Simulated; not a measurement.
# LuRu2Si2, a composed functional: a self-consistent calculation at fixed positions

Program: an electronic-structure code (development build), plane waves with its own PAW datasets. The cell is strained, with displaced atoms. It was generated, and needn't be a real material.

## Input

Lengths are in Å, energies in eV and positions fractional. Keys for the starting density, mixing and convergence are left out.

```yaml
crystal:
  lattice:
    - [-0.032366, 4.126437, 0.039834]
    - [4.07972, -0.032366, -0.04116]
    - [2.070561, 2.001662, -4.695244]
  atoms:
    - { symbol: Lu, position: [0.027136, 0.024393, 0.986996] }
    - { symbol: Ru, position: [0.769921, 0.242218, 0.488511] }
    - { symbol: Ru, position: [0.252913, 0.774777, 0.473626] }
    - { symbol: Si, position: [0.263026, 0.254839, 0.459861] }
    - { symbol: Si, position: [0.70147, 0.678834, 0.553707] }
kpoints:
  mp_grid: { grid: [5, 5, 4], shift: [0.0, 0.5, 0.0] }
magnetization:
  spin_polarized: false
scf:
  occupations: { method: methfessel_paxton, width: 0.0249 }
  lower_state_search: "off"
hamiltonian:
  pseudopotentials: { kind: paw }
  xc: { exchange: rpw86, correlation: lda }
basis:
  ecutwfc: 420
```

## Result

- Free energy: -28142.5196 eV per cell, -5628.5039 eV per atom (its zero depends on the PAW datasets)
- Energy extrapolated to zero smearing: -28142.5196 eV per cell
- Valence electrons: 65
- k-points at the start of the run: 51
- Spin: not polarised

Electrons near each atom are the smooth valence density's integral over a sphere (radii in Å: Lu 1.40, Ru 1.40, Si 1.40). The spheres may overlap, only waves up to 11 Å⁻¹ are summed, and the values aren't ionic charges.

| Atom | Electrons |
|---|---|
| Lu 1 | 23.02 |
| Ru 2 | 16.50 |
| Ru 3 | 16.48 |
| Si 4 | 6.19 |
| Si 5 | 5.72 |

Long-wave Fourier components of the smooth valence density, as its integral over the cell times exp(-iG·r), in electrons:

| h k l | d, Å | Re | Im |
|---|---|---|---|
| 0 0 1 | 4.693 | -9.52 | -1.15 |
| 1 0 0 | 3.804 | 19.7 | -3.48 |
| 0 1 1 | 3.768 | 17.8 | -1.49 |
| 1 0 1 | 3.751 | 16.5 | -1.83 |
| 0 1 0 | 3.714 | 20.5 | -3.26 |
| 1 -1 0 | 2.923 | 0.09 | -0.18 |
| 1 1 1 | 2.878 | -0.72 | -3.24 |
| 1 0 -1 | 2.516 | 15.2 | -3.69 |
| 1 -1 -1 | 2.513 | 30.0 | -3.60 |
| 0 1 2 | 2.507 | 15.7 | 0.27 |
| 1 0 2 | 2.470 | 17.7 | 0.31 |
| 0 1 -1 | 2.459 | 12.8 | -2.96 |
| 1 1 2 | 2.454 | 29.5 | -1.03 |
| 1 1 0 | 2.453 | 28.9 | -7.16 |

This state isn't known to be the ground state.
